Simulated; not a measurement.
# SrAs2Pt4, r2SCAN: a self-consistent calculation at fixed positions

Program: an electronic-structure code (development build), plane waves with its own PAW datasets. The cell is a known structure type with other elements put in, at an estimated volume. It was generated, and needn't be a real material.

## Input

Lengths are in Å, energies in eV and positions fractional. Keys for the starting density, mixing and convergence are left out.

```yaml
crystal:
  lattice:
    - [2.153921, 3.730695, 0.0]
    - [-2.153921, 3.730695, 0.0]
    - [0.0, -2.48713, 8.012329]
  atoms:
    - { symbol: Sr, position: [0.0, 0.0, 0.0] }
    - { symbol: As, position: [0.2474, 0.2474, 0.7422] }
    - { symbol: As, position: [0.7526, 0.7526, 0.2578] }
    - { symbol: Pt, position: [0.1434, 0.1434, 0.4302] }
    - { symbol: Pt, position: [0.8566, 0.8566, 0.5698] }
    - { symbol: Pt, position: [0.4385, 0.4385, 0.3155] }
    - { symbol: Pt, position: [0.5615, 0.5615, 0.6845] }
kpoints:
  mp_grid: { grid: [5, 5, 3], shift: [0.5, 0.5, 0.5] }
magnetization:
  spin_polarized: false
scf:
  occupations: { method: fermi_dirac }
  lower_state_search: "off"
hamiltonian:
  pseudopotentials: { kind: paw }
  xc: r2scan
basis:
  ecutwfc: 500
```

## Result

- Free energy: -63434.9174 eV per cell, -9062.1311 eV per atom (its zero depends on the PAW datasets)
- Energy extrapolated to zero smearing: -63434.8472 eV per cell
- Valence electrons: 112
- k-points at the start of the run: 24
- Spin: not polarised

Electrons near each atom are the smooth valence density's integral over a sphere (radii in Å: Sr 1.40, As 1.40, Pt 1.40). The spheres may overlap, only waves up to 11 Å⁻¹ are summed, and the values aren't ionic charges.

| Atom | Electrons |
|---|---|
| Sr 1 | 8.04 |
| As 2 | 14.37 |
| As 3 | 14.37 |
| Pt 4 | 17.26 |
| Pt 5 | 17.26 |
| Pt 6 | 17.24 |
| Pt 7 | 17.24 |

Long-wave Fourier components of the smooth valence density, as its integral over the cell times exp(-iG·r), in electrons:

| h k l | d, Å | Re | Im |
|---|---|---|---|
| 0 0 1 | 8.012 | -36.2 | 0.00 |
| 0 0 2 | 4.006 | -18.4 | 0.00 |
| 0 1 0 | 3.687 | -1.84 | 0.00 |
| 1 0 0 | 3.687 | -1.84 | 0.00 |
| 1 1 -1 | 3.687 | -1.84 | 0.00 |
| 0 1 -1 | 3.563 | -4.50 | 0.00 |
| 1 0 -1 | 3.563 | -4.50 | 0.00 |
| 1 1 0 | 3.563 | -4.50 | 0.00 |
| 0 1 1 | 3.170 | 5.63 | 0.00 |
| 1 0 1 | 3.170 | 5.63 | 0.00 |
| 1 1 -2 | 3.170 | 5.64 | 0.00 |
| 0 1 -2 | 2.947 | 9.27 | 0.00 |
| 1 0 -2 | 2.947 | 9.27 | 0.00 |
| 1 1 1 | 2.947 | 9.27 | 0.00 |

This state isn't known to be the ground state.
